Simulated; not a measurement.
# LuSi2Pt2, r2SCAN with spin-orbit coupling: a self-consistent calculation at fixed positions

Program: an electronic-structure code (development build), plane waves with its own PAW datasets. The cell is a known structure type with other elements put in, at an estimated volume. It was generated, and needn't be a real material.

## Input

Lengths are in Å, energies in eV and positions fractional. Keys for the starting density, mixing and convergence are left out.

```yaml
crystal:
  lattice:
    - [0.0, 4.198064, 0.0]
    - [4.198064, 0.0, 0.0]
    - [2.099032, 2.099032, -4.779451]
  atoms:
    - { symbol: Lu, position: [0.0, 0.0, 0.0] }
    - { symbol: Si, position: [0.378, 0.378, 0.244] }
    - { symbol: Si, position: [0.622, 0.622, 0.756] }
    - { symbol: Pt, position: [0.75, 0.25, 0.5] }
    - { symbol: Pt, position: [0.25, 0.75, 0.5] }
kpoints:
  mp_grid: { grid: [5, 5, 4], shift: [0.0, 0.0, 0.5] }
magnetization:
  noncollinear: true
  spin_orbit: true
scf:
  occupations: { method: gaussian, width: 0.0484 }
hamiltonian:
  pseudopotentials: { kind: paw_fr }
  xc: r2scan
basis:
  ecutwfc: 500
```

## Result

- Free energy: -41025.4524 eV per cell, -8205.0905 eV per atom (its zero depends on the PAW datasets)
- Energy extrapolated to zero smearing: -41025.4505 eV per cell
- Valence electrons: 69
- k-points at the start of the run: 30
- Spin: spinor wavefunctions, with every site's spin moment under 0.01 μB

Electrons near each atom are the smooth valence density's integral over a sphere (radii in Å: Lu 1.40, Si 1.40, Pt 1.40). The spheres may overlap, only waves up to 11 Å⁻¹ are summed, and the values aren't ionic charges.

| Atom | Electrons |
|---|---|
| Lu 1 | 22.77 |
| Si 2 | 3.93 |
| Si 3 | 3.93 |
| Pt 4 | 17.32 |
| Pt 5 | 17.32 |

Long-wave Fourier components of the smooth valence density, as its integral over the cell times exp(-iG·r), in electrons:

| h k l | d, Å | Re | Im |
|---|---|---|---|
| 0 0 1 | 4.779 | -7.98 | 0.00 |
| 0 1 0 | 3.844 | 16.7 | 0.00 |
| 0 1 1 | 3.844 | 16.7 | 0.00 |
| 1 0 0 | 3.844 | 16.7 | 0.00 |
| 1 0 1 | 3.844 | 16.7 | 0.00 |
| 1 1 1 | 2.969 | -2.49 | 0.00 |
| 1 -1 0 | 2.969 | -2.51 | 0.00 |
| 0 1 2 | 2.538 | 16.1 | 0.00 |
| 0 1 -1 | 2.538 | 16.1 | 0.00 |
| 1 0 2 | 2.538 | 16.1 | 0.00 |
| 1 0 -1 | 2.538 | 16.1 | 0.00 |
| 1 1 0 | 2.522 | 33.4 | 0.00 |
| 1 1 2 | 2.522 | 33.4 | 0.00 |
| 1 -1 1 | 2.522 | 33.4 | 0.00 |

This state isn't known to be the ground state.
